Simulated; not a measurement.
# TiNiO2, LDA: a self-consistent calculation at fixed positions

Program: an electronic-structure code (development build), plane waves with its own PAW datasets. The cell is a known structure type with other elements put in, at an estimated volume. It was generated, and needn't be a real material.

## Input

Lengths are in Å, energies in eV and positions fractional. Keys for the starting density, mixing and convergence are left out.

```yaml
crystal:
  lattice:
    - [0.76921426, -2.92893469, 0.0]
    - [0.0, 1.56547202, -2.59223457]
    - [5.19166927, 2.92893469, 0.0]
  atoms:
    - { symbol: Ti, position: [0.0, 0.0, 0.0] }
    - { symbol: Ni, position: [0.5, 0.5, 0.5] }
    - { symbol: O, position: [0.11111, 0.88889, 0.33333] }
    - { symbol: O, position: [0.88889, 0.11111, 0.66667] }
kpoints:
  mp_grid: { grid: [7, 7, 3], shift: [0.0, 0.0, 0.5] }
magnetization:
  spin_polarized: false
scf:
  occupations: { method: fermi_dirac }
  lower_state_search: "off"
hamiltonian:
  pseudopotentials: { kind: paw }
  xc: lda
basis:
  ecutwfc: 420
```

## Result

- Free energy: -9333.7154 eV per cell, -2333.4288 eV per atom (its zero depends on the PAW datasets)
- Energy extrapolated to zero smearing: -9333.6372 eV per cell
- Valence electrons: 42
- k-points at the start of the run: 44
- Spin: not polarised

Electrons near each atom are the smooth valence density's integral over a sphere (radii in Å: Ti 1.40, Ni 1.38, O 0.95). The spheres may overlap, only waves up to 11 Å⁻¹ are summed, and the values aren't ionic charges.

| Atom | Electrons |
|---|---|
| Ti 1 | 11.36 |
| Ni 2 | 18.20 |
| O 3 | 5.68 |
| O 4 | 5.68 |

Long-wave Fourier components of the smooth valence density, as its integral over the cell times exp(-iG·r), in electrons:

| h k l | d, Å | Re | Im |
|---|---|---|---|
| 0 0 1 | 5.699 | -11.8 | 0.00 |
| 0 0 2 | 2.849 | 15.8 | 0.00 |
| 1 0 0 | 2.592 | -0.04 | 0.00 |
| 1 -1 -1 | 2.592 | -0.04 | 0.00 |
| 0 1 0 | 2.592 | -0.04 | 0.00 |
| 1 0 -1 | 2.507 | 19.8 | 0.00 |
| 1 -1 0 | 2.507 | 19.8 | 0.00 |
| 0 1 1 | 2.507 | 19.8 | 0.00 |
| 1 0 1 | 2.235 | 10.5 | 0.00 |
| 1 -1 -2 | 2.235 | 10.5 | 0.00 |
| 0 1 -1 | 2.235 | 10.5 | 0.00 |
| 1 0 -2 | 2.081 | -11.7 | 0.00 |
| 1 -1 1 | 2.081 | -11.7 | 0.00 |
| 0 1 2 | 2.081 | -11.7 | 0.00 |

This state isn't known to be the ground state.
